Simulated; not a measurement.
# Ge4Ag6Br, a composed functional: a self-consistent calculation at fixed positions

Program: an electronic-structure code (development build), plane waves with its own PAW datasets. The cell is a crystal's, with a point defect. It was generated, and needn't be a real material.

## Input

Lengths are in Å, energies in eV and positions fractional. Keys for the starting density, mixing and convergence are left out.

```yaml
crystal:
  lattice:
    - [4.252254, 0.009973, 0.02186]
    - [0.01032, 4.309377, 0.055486]
    - [0.07342, 0.180098, 14.141284]
  atoms:
    - { symbol: Ge, position: [0.082334, 0.48145, 0.118239] }
    - { symbol: Ge, position: [0.515313, 0.502636, 0.642978] }
    - { symbol: Ge, position: [0.020782, 0.558833, 0.901902] }
    - { symbol: Ge, position: [0.569146, 0.503261, 0.360806] }
    - { symbol: Ag, position: [0.076163, 0.028158, 0.320053] }
    - { symbol: Ag, position: [0.518351, 0.913022, 0.814073] }
    - { symbol: Ag, position: [0.044816, 0.01103, 0.703799] }
    - { symbol: Ag, position: [0.46439, 0.947492, 0.210795] }
    - { symbol: Ag, position: [0.505987, 0.532557, 0.991067] }
    - { symbol: Ag, position: [0.988619, 0.455674, 0.47531] }
    - { symbol: Br, position: [0.488945, 0.019346, 0.480013] }
kpoints:
  mp_grid: { grid: [4, 4, 2], shift: [0.0, 0.5, 0.5] }
magnetization:
  spin_polarized: false
scf:
  occupations: { method: gaussian, width: 0.0145 }
  lower_state_search: "off"
hamiltonian:
  pseudopotentials: { kind: paw }
  xc: { exchange: r2scan, correlation: pbesol }
total_charge: -1
basis:
  ecutwfc: 500
```

## Result

- Free energy: -65689.2870 eV per cell, -5971.7534 eV per atom (its zero depends on the PAW datasets)
- Energy extrapolated to zero smearing: -65689.2865 eV per cell
- Valence electrons: 178
- k-points at the start of the run: 16
- Spin: not polarised

Electrons near each atom are the smooth valence density's integral over a sphere (radii in Å: Ge 1.40, Ag 1.40, Br 1.40). The spheres may overlap, only waves up to 11 Å⁻¹ are summed, and the values aren't ionic charges.

| Atom | Electrons |
|---|---|
| Ge 1 | 12.65 |
| Ge 2 | 12.54 |
| Ge 3 | 12.84 |
| Ge 4 | 12.84 |
| Ag 5 | 18.21 |
| Ag 6 | 18.02 |
| Ag 7 | 18.00 |
| Ag 8 | 18.16 |
| Ag 9 | 18.23 |
| Ag 10 | 18.11 |
| Br 11 | 6.22 |

Long-wave Fourier components of the smooth valence density, as its integral over the cell times exp(-iG·r), in electrons:

| h k l | d, Å | Re | Im |
|---|---|---|---|
| 0 0 1 | 14.137 | -3.91 | -3.74 |
| 0 0 2 | 7.069 | -13.4 | 16.4 |
| 0 0 3 | 4.712 | 9.36 | -5.15 |
| 0 1 0 | 4.308 | -11.9 | 10.8 |
| 1 0 0 | 4.252 | -6.67 | -12.9 |
| 0 1 1 | 4.151 | -17.4 | 16.7 |
| 0 1 -1 | 4.092 | -1.41 | 14.2 |
| 1 0 1 | 4.083 | -22.4 | -6.60 |
| 1 0 -1 | 4.060 | -8.09 | -3.69 |
| 0 1 2 | 3.721 | -70.7 | -5.38 |
| 1 0 2 | 3.660 | -0.86 | 10.5 |
| 0 1 -2 | 3.638 | -58.6 | -8.59 |
| 1 0 -2 | 3.627 | 14.0 | 6.54 |
| 0 0 4 | 3.534 | 0.70 | 15.5 |

This state isn't known to be the ground state.
